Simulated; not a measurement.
# ZnWO6Sr2, PBE0: a self-consistent calculation at fixed positions

Program: an electronic-structure code (development build), plane waves with its own PAW datasets. The cell matches entry 1541623 of the Crystallography Open Database, at 1.021 times its volume per atom.

## Input

Lengths are in Å, energies in eV and positions fractional. Keys for the starting density, mixing and convergence are left out.

```yaml
crystal:
  lattice:
    - [0.0, 4.005288, 4.005288]
    - [4.005288, 0.0, 4.005288]
    - [4.005288, 4.005288, 0.0]
  atoms:
    - { symbol: Zn, position: [0.5, 0.5, 0.5] }
    - { symbol: W, position: [0.0, 0.0, 0.0] }
    - { symbol: O, position: [0.725, 0.275, 0.275] }
    - { symbol: O, position: [0.275, 0.725, 0.275] }
    - { symbol: O, position: [0.275, 0.725, 0.725] }
    - { symbol: O, position: [0.725, 0.275, 0.725] }
    - { symbol: O, position: [0.275, 0.275, 0.725] }
    - { symbol: O, position: [0.725, 0.725, 0.275] }
    - { symbol: Sr, position: [0.25, 0.25, 0.25] }
    - { symbol: Sr, position: [0.75, 0.75, 0.75] }
kpoints:
  mp_grid: { grid: [2, 2, 2], shift: [0, 0, 0] }
magnetization:
  spin_polarized: false
scf:
  occupations: { method: fermi_dirac }
hamiltonian:
  pseudopotentials: { kind: paw }
  xc: pbe0
basis:
  ecutwfc: 420
```

## Result

The hybrid ran on the mesh above. Its free energy and density were then corrected to a 4×4×4 mesh, by adding the change that a PBE run showed between the two meshes.

- Free energy: -24199.7745 eV per cell, -2419.9774 eV per atom (its zero depends on the PAW datasets)
- Valence electrons: 82
- k-points at the start of the run: 3
- Spin: not polarised

Electrons near each atom are the smooth valence density's integral over a sphere (radii in Å: Zn 1.40, W 1.40, O 0.95, Sr 1.40). The spheres may overlap, only waves up to 11 Å⁻¹ are summed, and the values aren't ionic charges.

| Atom | Electrons |
|---|---|
| Zn 1 | 14.22 |
| W 2 | 11.80 |
| O 3 | 5.68 |
| O 4 | 5.68 |
| O 5 | 5.68 |
| O 6 | 5.68 |
| O 7 | 5.68 |
| O 8 | 5.68 |
| Sr 9 | 7.96 |
| Sr 10 | 7.96 |

Long-wave Fourier components of the smooth valence density, as its integral over the cell times exp(-iG·r), in electrons:

| h k l | d, Å | Re | Im |
|---|---|---|---|
| 0 0 1 | 4.625 | -5.10 | 0.00 |
| 0 1 0 | 4.625 | -5.10 | 0.00 |
| 1 0 0 | 4.625 | -5.10 | 0.00 |
| 1 1 1 | 4.625 | -5.10 | 0.00 |
| 0 1 1 | 4.005 | 17.3 | 0.00 |
| 1 0 1 | 4.005 | 17.3 | 0.00 |
| 1 1 0 | 4.005 | 17.3 | 0.00 |
| 0 1 -1 | 2.832 | 15.4 | 0.00 |
| 1 0 -1 | 2.832 | 15.4 | 0.00 |
| 1 1 2 | 2.832 | 15.4 | 0.00 |
| 1 2 1 | 2.832 | 15.4 | 0.00 |
| 1 -1 0 | 2.832 | 15.4 | 0.00 |
| 2 1 1 | 2.832 | 15.4 | 0.00 |
| 0 1 2 | 2.415 | -1.08 | 0.00 |

This state isn't known to be the ground state.
